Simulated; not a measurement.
# Ti4Sn8, r2SCAN with spin-orbit coupling: a self-consistent calculation at fixed positions

Program: an electronic-structure code (development build), plane waves with its own PAW datasets. The cell is a known structure type with other elements put in, at an estimated volume. It was generated, and needn't be a real material.

## Input

Lengths are in Å, energies in eV and positions fractional. Keys for the starting density, mixing and convergence are left out.

```yaml
crystal:
  lattice:
    - [5.908961, 0.0, 0.0]
    - [0.0, 3.2884, 0.0]
    - [0.0, 0.0, 13.234492]
  atoms:
    - { symbol: Ti, position: [0.5414, 0.0, 0.9851] }
    - { symbol: Ti, position: [0.4586, 0.5, 0.4851] }
    - { symbol: Ti, position: [0.9005, 0.5, 0.0] }
    - { symbol: Ti, position: [0.0995, 0.0, 0.5] }
    - { symbol: Sn, position: [0.2941, 0.5, 0.0965] }
    - { symbol: Sn, position: [0.7059, 0.0, 0.5965] }
    - { symbol: Sn, position: [0.3559, 0.0, 0.3449] }
    - { symbol: Sn, position: [0.6441, 0.5, 0.8449] }
    - { symbol: Sn, position: [0.8517, 0.5, 0.3893] }
    - { symbol: Sn, position: [0.1483, 0.0, 0.8893] }
    - { symbol: Sn, position: [0.8002, 0.0, 0.14] }
    - { symbol: Sn, position: [0.1998, 0.5, 0.64] }
kpoints:
  mp_grid: { grid: [3, 6, 2], shift: [0.5, 0.5, 0.0] }
magnetization:
  noncollinear: true
  spin_orbit: true
scf:
  occupations: { method: gaussian, width: 0.0136 }
hamiltonian:
  pseudopotentials: { kind: paw_fr }
  xc: r2scan
basis:
  ecutwfc: 500
```

## Result

- Free energy: -58233.4465 eV per cell, -4852.7872 eV per atom (its zero depends on the PAW datasets)
- Energy extrapolated to zero smearing: -58233.4457 eV per cell
- Valence electrons: 160
- k-points at the start of the run: 12
- Spin: spinor wavefunctions, with every site's spin moment under 0.01 μB

Electrons near each atom are the smooth valence density's integral over a sphere (radii in Å: Ti 1.40, Sn 1.40). The spheres may overlap, only waves up to 11 Å⁻¹ are summed, and the values aren't ionic charges.

| Atom | Electrons |
|---|---|
| Ti 1 | 11.48 |
| Ti 2 | 11.48 |
| Ti 3 | 11.49 |
| Ti 4 | 11.49 |
| Sn 5 | 12.38 |
| Sn 6 | 12.38 |
| Sn 7 | 12.44 |
| Sn 8 | 12.44 |
| Sn 9 | 12.37 |
| Sn 10 | 12.37 |
| Sn 11 | 12.45 |
| Sn 12 | 12.45 |

Long-wave Fourier components of the smooth valence density, as its integral over the cell times exp(-iG·r), in electrons:

| h k l | d, Å | Re | Im |
|---|---|---|---|
| 0 0 2 | 6.617 | 41.7 | 3.84 |
| 1 0 0 | 5.909 | -2.89 | 0.00 |
| 1 0 1 | 5.396 | 0.62 | 8.88 |
| 1 0 -1 | 5.396 | -0.62 | 8.88 |
| 1 0 2 | 4.407 | 1.22 | -4.13 |
| 1 0 -2 | 4.407 | 1.22 | 4.13 |
| 1 0 3 | 3.535 | -0.23 | -4.05 |
| 1 0 -3 | 3.535 | 0.23 | -4.05 |
| 0 0 4 | 3.309 | -28.4 | -5.18 |
| 0 1 1 | 3.191 | 0.32 | -5.21 |
| 0 1 -1 | 3.191 | 0.32 | 5.21 |
| 2 0 0 | 2.954 | -18.0 | 0.00 |
| 1 0 4 | 2.887 | -4.32 | 9.68 |
| 1 0 -4 | 2.887 | -4.32 | -9.68 |

A later search on this cell and these settings reached a lower state, so the state above isn't the ground state.
